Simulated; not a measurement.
# SmS, a composed functional: a self-consistent calculation at fixed positions

Program: an electronic-structure code (development build), plane waves with its own PAW datasets. The cell matches entry 1537773 of the Crystallography Open Database, at 0.962 times its volume per atom.

## Input

Lengths are in Å, energies in eV and positions fractional. Keys for the starting density, mixing and convergence are left out.

```yaml
crystal:
  lattice:
    - [0.0, 2.81364009, 2.81364009]
    - [2.81364009, 0.0, 2.81364009]
    - [2.81364009, 2.81364009, 0.0]
  atoms:
    - { symbol: Sm, position: [0.5, 0.5, 0.5], spin: 5.0 }
    - { symbol: S, position: [0.0, 0.0, 0.0], spin: 0.0 }
kpoints:
  mp_grid: { grid: [3, 3, 3], shift: [0, 0, 0] }
magnetization:
  spin_polarized: true
scf:
  occupations: { method: fermi_dirac }
hamiltonian:
  pseudopotentials: { kind: paw }
  xc:
    exchange: pbe
    correlation: pbe
    exx: { coeff: 0.208, omega: 0.225 }
basis:
  ecutwfc: 420
```

## Result

The hybrid ran on the mesh above. Its free energy and density were then corrected to a 6×6×6 mesh, by adding the change that a PBE run showed between the two meshes.

- Free energy: -9153.0734 eV per cell, -4576.5367 eV per atom (its zero depends on the PAW datasets)
- Valence electrons: 22
- Spin: collinear
- Total spin moment of the cell: about 5.8 μB

Electrons near each atom are the smooth valence density's integral over a sphere (radii in Å: Sm 1.40, S 1.32). The spheres may overlap, only waves up to 11 Å⁻¹ are summed, and the values aren't ionic charges. The spin moments are the program's own, from other spheres that don't overlap.

| Atom | Electrons | Spin moment, μB |
|---|---|---|
| Sm 1 | 13.82 | 5.46 |
| S 2 | 5.54 | -0.05 |

Long-wave Fourier components of the smooth valence density, as its integral over the cell times exp(-iG·r), in electrons:

| h k l | d, Å | Re | Im |
|---|---|---|---|
| 0 0 1 | 3.249 | -6.35 | 0.00 |
| 0 1 0 | 3.249 | -6.35 | 0.00 |
| 1 0 0 | 3.249 | -6.35 | 0.00 |
| 1 1 1 | 3.249 | -6.35 | 0.00 |
| 0 1 1 | 2.814 | 10.6 | 0.00 |
| 1 0 1 | 2.814 | 10.6 | 0.00 |
| 1 1 0 | 2.814 | 10.6 | 0.00 |
| 0 1 -1 | 1.990 | 5.91 | 0.00 |
| 1 0 -1 | 1.990 | 5.88 | 0.00 |
| 1 1 2 | 1.990 | 5.91 | 0.00 |
| 1 2 1 | 1.990 | 5.87 | 0.00 |
| 1 -1 0 | 1.990 | 5.89 | 0.00 |
| 2 1 1 | 1.990 | 5.89 | 0.00 |
| 0 1 2 | 1.697 | -3.50 | 0.00 |

This state isn't known to be the ground state. An open f shell has many self-consistent states, and a run often ends in a higher one.
